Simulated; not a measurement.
# O2AsH3, PBEsol: a self-consistent calculation at fixed positions

Program: an electronic-structure code (development build), plane waves with its own PAW datasets. The system is an isolated atom, molecule or cluster in a periodic box.

## Input

Lengths are in Å, energies in eV and positions fractional. Keys for the starting density, mixing and convergence are left out.

```yaml
crystal:
  lattice:
    - [12.575406, 0.0, 0.0]
    - [0.0, 11.889981, 0.0]
    - [0.0, 0.0, 14.251466]
  atoms:
    - { symbol: O, position: [0.580523812, 0.548782218, 0.568312885] }
    - { symbol: O, position: [0.571260581, 0.443657836, 0.542016445] }
    - { symbol: As, position: [0.475744329, 0.446140474, 0.442984955] }
    - { symbol: H, position: [0.543956916, 0.556342164, 0.62985679] }
    - { symbol: H, position: [0.549759316, 0.494161955, 0.37014321] }
    - { symbol: H, position: [0.419476188, 0.555092538, 0.468210149] }
kpoints:
  mp_grid: { grid: [1, 1, 1], shift: [0.0, 0.0, 0.0] }
magnetization:
  spin_polarized: false
scf:
  occupations: { method: fermi_dirac }
  lower_state_search: "off"
hamiltonian:
  pseudopotentials: { kind: paw }
  xc: pbesol
basis:
  ecutwfc: 420
```

## Result

- Free energy: -5976.6091 eV per cell, -996.1015 eV per atom (its zero depends on the PAW datasets)
- Energy extrapolated to zero smearing: -5976.6091 eV per cell
- Valence electrons: 30
- k-points at the start of the run: 1
- Spin: not polarised

Electrons near each atom are the smooth valence density's integral over a sphere (radii in Å: O 0.95, As 1.40, H 0.66). The spheres may overlap, only waves up to 11 Å⁻¹ are summed, and the values aren't ionic charges.

| Atom | Electrons |
|---|---|
| O 1 | 6.05 |
| O 2 | 5.93 |
| As 3 | 14.58 |
| H 4 | 0.99 |
| H 5 | 0.70 |
| H 6 | 0.69 |

Long-wave Fourier components of the smooth valence density, as its integral over the cell times exp(-iG·r), in electrons:

| h k l | d, Å | Re | Im |
|---|---|---|---|
| 0 0 1 | 14.252 | -27.2 | -1.36 |
| 1 0 0 | 12.575 | -27.5 | 3.40 |
| 0 1 0 | 11.890 | -27.5 | -4.53 |
| 1 0 1 | 9.429 | 22.2 | -1.31 |
| 1 0 -1 | 9.429 | 27.6 | -4.67 |
| 0 1 1 | 9.130 | 23.0 | 5.52 |
| 0 1 -1 | 9.130 | 27.0 | 3.06 |
| 1 1 0 | 8.640 | 24.6 | 1.24 |
| 1 -1 0 | 8.640 | 25.9 | -7.61 |
| 1 1 1 | 7.388 | -18.0 | -2.87 |
| 1 1 -1 | 7.388 | -26.7 | 0.10 |
| 1 -1 1 | 7.388 | -22.9 | 5.38 |
| 1 -1 -1 | 7.388 | -24.0 | 8.56 |
| 0 0 2 | 7.126 | 19.9 | 2.26 |

This state isn't known to be the ground state.
